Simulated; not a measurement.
# Re8Ti4, r2SCAN: a self-consistent calculation at fixed positions

Program: an electronic-structure code (development build), plane waves with its own PAW datasets. The cell is disordered. It was generated, and needn't be a real material.

## Input

Lengths are in Å, energies in eV and positions fractional. Keys for the starting density, mixing and convergence are left out.

```yaml
crystal:
  lattice:
    - [6.21233, -0.380214, -0.182536]
    - [0.875827, 5.632941, -0.858684]
    - [0.238871, 0.29463, 5.142357]
  atoms:
    - { symbol: Re, position: [0.989417, 0.168578, 0.016938] }
    - { symbol: Re, position: [0.578506, 0.609825, 0.547847] }
    - { symbol: Re, position: [0.178466, 0.123855, 0.419923] }
    - { symbol: Re, position: [0.743339, 0.937159, 0.774062] }
    - { symbol: Re, position: [0.767849, 0.811192, 0.220836] }
    - { symbol: Re, position: [0.374961, 0.767982, 0.199916] }
    - { symbol: Re, position: [0.267512, 0.535438, 0.808058] }
    - { symbol: Re, position: [0.876644, 0.534163, 0.838408] }
    - { symbol: Ti, position: [0.776479, 0.218103, 0.438533] }
    - { symbol: Ti, position: [0.080167, 0.552373, 0.377372] }
    - { symbol: Ti, position: [0.445739, 0.320593, 0.163873] }
    - { symbol: Ti, position: [0.344363, 0.999098, 0.819429] }
kpoints:
  mp_grid: { grid: [3, 3, 4], shift: [0.5, 0.0, 0.5] }
magnetization:
  spin_polarized: false
scf:
  occupations: { method: fermi_dirac, width: 0.033 }
  lower_state_search: "off"
hamiltonian:
  pseudopotentials: { kind: paw }
  xc: r2scan
basis:
  ecutwfc: 500
```

## Result

- Free energy: -97053.8553 eV per cell, -8087.8213 eV per atom (its zero depends on the PAW datasets)
- Energy extrapolated to zero smearing: -97053.8407 eV per cell
- Valence electrons: 168
- k-points at the start of the run: 18
- Spin: not polarised

Electrons near each atom are the smooth valence density's integral over a sphere (radii in Å: Re 1.40, Ti 1.40). The spheres may overlap, only waves up to 11 Å⁻¹ are summed, and the values aren't ionic charges.

| Atom | Electrons |
|---|---|
| Re 1 | 14.26 |
| Re 2 | 14.58 |
| Re 3 | 14.18 |
| Re 4 | 14.37 |
| Re 5 | 14.29 |
| Re 6 | 14.41 |
| Re 7 | 14.20 |
| Re 8 | 14.41 |
| Ti 9 | 11.68 |
| Ti 10 | 11.49 |
| Ti 11 | 11.40 |
| Ti 12 | 11.61 |

Long-wave Fourier components of the smooth valence density, as its integral over the cell times exp(-iG·r), in electrons:

| h k l | d, Å | Re | Im |
|---|---|---|---|
| 1 0 0 | 6.196 | 1.89 | 1.17 |
| 0 1 0 | 5.716 | -3.23 | 6.69 |
| 0 0 1 | 5.136 | 1.30 | -3.58 |
| 1 1 0 | 4.423 | -7.91 | -10.3 |
| 1 -1 0 | 4.011 | 7.73 | 20.3 |
| 0 1 -1 | 3.998 | 9.27 | 4.40 |
| 1 0 1 | 3.998 | -1.86 | -2.73 |
| 1 0 -1 | 3.912 | 8.54 | -5.49 |
| 0 1 1 | 3.665 | 2.55 | -2.90 |
| 1 1 -1 | 3.441 | -3.64 | 12.8 |
| 1 -1 1 | 3.284 | -2.44 | -3.92 |
| 1 1 1 | 3.268 | -4.29 | -1.87 |
| 2 0 0 | 3.098 | -17.3 | 15.5 |
| 1 -1 -1 | 3.051 | -1.20 | 8.44 |

This state isn't known to be the ground state.
